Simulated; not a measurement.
# Sr2CdPb, a composed functional: a self-consistent calculation at fixed positions

Program: an electronic-structure code (development build), plane waves with its own PAW datasets. The cell is a known structure type with other elements put in, then strained and with its atoms displaced. It was generated, and needn't be a real material.

## Input

Lengths are in Å, energies in eV and positions fractional. Keys for the starting density, mixing and convergence are left out.

```yaml
crystal:
  lattice:
    - [0.099257, 3.849118, 3.946728]
    - [3.990984, -0.020243, 4.066229]
    - [3.964711, 3.942345, 0.00603]
  atoms:
    - { symbol: Sr, position: [0.559232, 0.544991, 0.445136] }
    - { symbol: Cd, position: [0.79608, 0.692812, 0.795916] }
    - { symbol: Pb, position: [0.02682, 0.023311, 0.929487] }
    - { symbol: Sr, position: [0.224048, 0.246534, 0.314427] }
kpoints:
  mp_grid: { grid: [4, 4, 4], shift: [0.0, 0.5, 0.0] }
magnetization:
  spin_polarized: false
scf:
  occupations: { method: cold, width: 0.0389 }
  lower_state_search: "off"
hamiltonian:
  pseudopotentials: { kind: paw }
  xc: { exchange: r2scan, correlation: pbe }
basis:
  ecutwfc: 500
```

## Result

- Free energy: -27295.4594 eV per cell, -6823.8649 eV per atom (its zero depends on the PAW datasets)
- Energy extrapolated to zero smearing: -27295.4589 eV per cell
- Valence electrons: 54
- k-points at the start of the run: 32
- Spin: not polarised

Electrons near each atom are the smooth valence density's integral over a sphere (radii in Å: Sr 1.40, Cd 1.40, Pb 1.40). The spheres may overlap, only waves up to 11 Å⁻¹ are summed, and the values aren't ionic charges.

| Atom | Electrons |
|---|---|
| Sr 1 | 8.10 |
| Cd 2 | 18.75 |
| Pb 3 | 12.14 |
| Sr 4 | 8.16 |

Long-wave Fourier components of the smooth valence density, as its integral over the cell times exp(-iG·r), in electrons:

| h k l | d, Å | Re | Im |
|---|---|---|---|
| 0 1 0 | 4.617 | -1.73 | 9.25 |
| 1 1 1 | 4.587 | 1.94 | -6.30 |
| 0 0 1 | 4.579 | 5.30 | 12.1 |
| 1 0 0 | 4.436 | 9.95 | 9.98 |
| 1 1 0 | 4.001 | -7.74 | -8.91 |
| 0 1 1 | 3.926 | -6.08 | 4.29 |
| 1 0 1 | 3.904 | -3.77 | 12.4 |
| 1 2 1 | 2.848 | 27.8 | -1.59 |
| 0 1 -1 | 2.836 | 23.4 | 3.15 |
| 1 1 2 | 2.796 | 24.5 | -4.79 |
| 1 0 -1 | 2.758 | 24.6 | -4.37 |
| 2 1 1 | 2.754 | 25.1 | -9.25 |
| 1 -1 0 | 2.742 | 24.9 | -7.55 |
| 1 2 0 | 2.440 | 7.13 | -6.74 |

This state isn't known to be the ground state.
